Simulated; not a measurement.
# Cl8U2, a composed functional: a self-consistent calculation at fixed positions

Program: an electronic-structure code (development build), plane waves with its own PAW datasets. The cell is a known structure type with other elements put in, at an estimated volume. It was generated, and needn't be a real material.

## Input

Lengths are in Å, energies in eV and positions fractional. Keys for the starting density, mixing and convergence are left out.

```yaml
crystal:
  lattice:
    - [0.0, 6.933531, 0.0]
    - [3.985241, -3.466766, 4.49518]
    - [4.286626, 3.466766, -4.49518]
  atoms:
    - { symbol: Cl, position: [0.66734, 0.19182, 0.85714] }
    - { symbol: Cl, position: [0.33266, 0.80818, 0.14286] }
    - { symbol: Cl, position: [0.26673, 0.7441, 0.69806] }
    - { symbol: Cl, position: [0.22069, 0.2559, 0.30194] }
    - { symbol: Cl, position: [0.73327, 0.2559, 0.30194] }
    - { symbol: Cl, position: [0.77931, 0.7441, 0.69806] }
    - { symbol: Cl, position: [0.2132, 0.24133, 0.81493] }
    - { symbol: Cl, position: [0.7868, 0.75867, 0.18507] }
    - { symbol: U, position: [0.22198, 0.0, 0.0] }
    - { symbol: U, position: [0.77802, 0.0, 0.0] }
kpoints:
  mp_grid: { grid: [4, 3, 3], shift: [0.0, 0.0, 0.5] }
magnetization:
  spin_polarized: false
scf:
  occupations: { method: cold, width: 0.0394 }
hamiltonian:
  pseudopotentials: { kind: paw }
  xc: { exchange: r2scan, correlation: pbesol }
basis:
  ecutwfc: 500
```

## Result

- Free energy: -36937.3978 eV per cell, -3693.7398 eV per atom (its zero depends on the PAW datasets)
- Energy extrapolated to zero smearing: -36937.3978 eV per cell
- Valence electrons: 84
- k-points at the start of the run: 19
- Spin: not polarised

Electrons near each atom are the smooth valence density's integral over a sphere (radii in Å: Cl 1.28, U 1.40). The spheres may overlap, only waves up to 11 Å⁻¹ are summed, and the values aren't ionic charges.

| Atom | Electrons |
|---|---|
| Cl 1 | 6.49 |
| Cl 2 | 6.49 |
| Cl 3 | 6.39 |
| Cl 4 | 6.39 |
| Cl 5 | 6.39 |
| Cl 6 | 6.39 |
| Cl 7 | 6.46 |
| Cl 8 | 6.46 |
| U 9 | 11.46 |
| U 10 | 11.46 |

Long-wave Fourier components of the smooth valence density, as the integral over the cell of the density times exp(-iG·r), in electrons:

| h k l | d, Å | Re | Im |
|---|---|---|---|
| 0 0 1 | 6.190 | 26.1 | 0.00 |
| 0 1 0 | 5.986 | 25.4 | 0.00 |
| 1 0 0 | 5.490 | 1.54 | 0.00 |
| 1 -1 1 | 5.490 | 1.53 | 0.00 |
| 1 0 1 | 5.312 | 3.41 | 0.00 |
| 1 -1 0 | 5.312 | 3.44 | 0.00 |
| 0 1 -1 | 4.495 | 23.4 | 0.00 |
| 0 1 1 | 4.134 | 16.4 | 0.00 |
| 1 0 -1 | 3.469 | -1.43 | 0.00 |
| 1 -1 2 | 3.469 | -1.44 | 0.00 |
| 2 -1 1 | 3.467 | -12.4 | 0.00 |
| 1 1 0 | 3.396 | -0.20 | 0.00 |
| 1 -2 1 | 3.396 | -0.20 | 0.00 |
| 1 -1 -1 | 3.335 | 0.42 | 0.00 |

This state isn't known to be the ground state.
